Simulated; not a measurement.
# AmSb, PBEsol: a self-consistent calculation at fixed positions

Program: an electronic-structure code (development build), plane waves with its own PAW datasets. The cell is a known structure type with other elements put in, at an estimated volume. It was generated, and needn't be a real material.

## Input

Lengths are in Å, energies in eV and positions fractional. Keys for the starting density, mixing and convergence are left out.

```yaml
crystal:
  lattice:
    - [0.0, 3.12869211, 3.12869211]
    - [3.12869211, 0.0, 3.12869211]
    - [3.12869211, 3.12869211, 0.0]
  atoms:
    - { symbol: Am, position: [0.0, 0.0, 0.0], spin: 6.0 }
    - { symbol: Sb, position: [0.5, 0.5, 0.5] }
kpoints:
  mp_grid: { grid: [5, 5, 5], shift: [0.0, 0.0, 0.0] }
magnetization:
  spin_polarized: true
scf:
  occupations: { method: fermi_dirac }
hamiltonian:
  pseudopotentials: { kind: paw }
  xc: pbesol
basis:
  ecutwfc: 420
```

## Result

- Free energy: -21828.2808 eV per cell, -10914.1404 eV per atom (its zero depends on the PAW datasets)
- Energy extrapolated to zero smearing: -21828.2237 eV per cell
- Valence electrons: 32
- k-points at the start of the run: 10
- Spin: collinear
- Total spin moment of the cell: about 6.2 μB

Electrons near each atom are the smooth valence density's integral over a sphere (radii in Å: Am 1.40, Sb 1.40). The spheres may overlap, only waves up to 11 Å⁻¹ are summed, and the values aren't ionic charges. The spin moments are the program's own, from other spheres that don't overlap.

| Atom | Electrons | Spin moment, μB |
|---|---|---|
| Am 1 | 14.36 | 6.11 |
| Sb 2 | 13.29 | -0.17 |

Long-wave Fourier components of the smooth valence density, as the integral over the cell of the density times exp(-iG·r), in electrons:

| h k l | d, Å | Re | Im |
|---|---|---|---|
| 0 0 1 | 3.613 | 0.06 | 0.00 |
| 0 1 0 | 3.613 | 0.06 | 0.00 |
| 1 0 0 | 3.613 | 0.06 | 0.00 |
| 1 1 1 | 3.613 | 0.06 | 0.00 |
| 0 1 1 | 3.129 | 18.2 | 0.00 |
| 1 0 1 | 3.129 | 18.2 | 0.00 |
| 1 1 0 | 3.129 | 18.2 | 0.00 |
| 0 1 -1 | 2.212 | 12.2 | 0.00 |
| 1 0 -1 | 2.212 | 12.2 | 0.00 |
| 1 1 2 | 2.212 | 12.2 | 0.00 |
| 1 2 1 | 2.212 | 12.2 | 0.00 |
| 1 -1 0 | 2.212 | 12.2 | 0.00 |
| 2 1 1 | 2.212 | 12.2 | 0.00 |
| 0 1 2 | 1.887 | -1.22 | 0.00 |

This state isn't known to be the ground state. An open f shell has many self-consistent states, and a run often ends in a higher one.
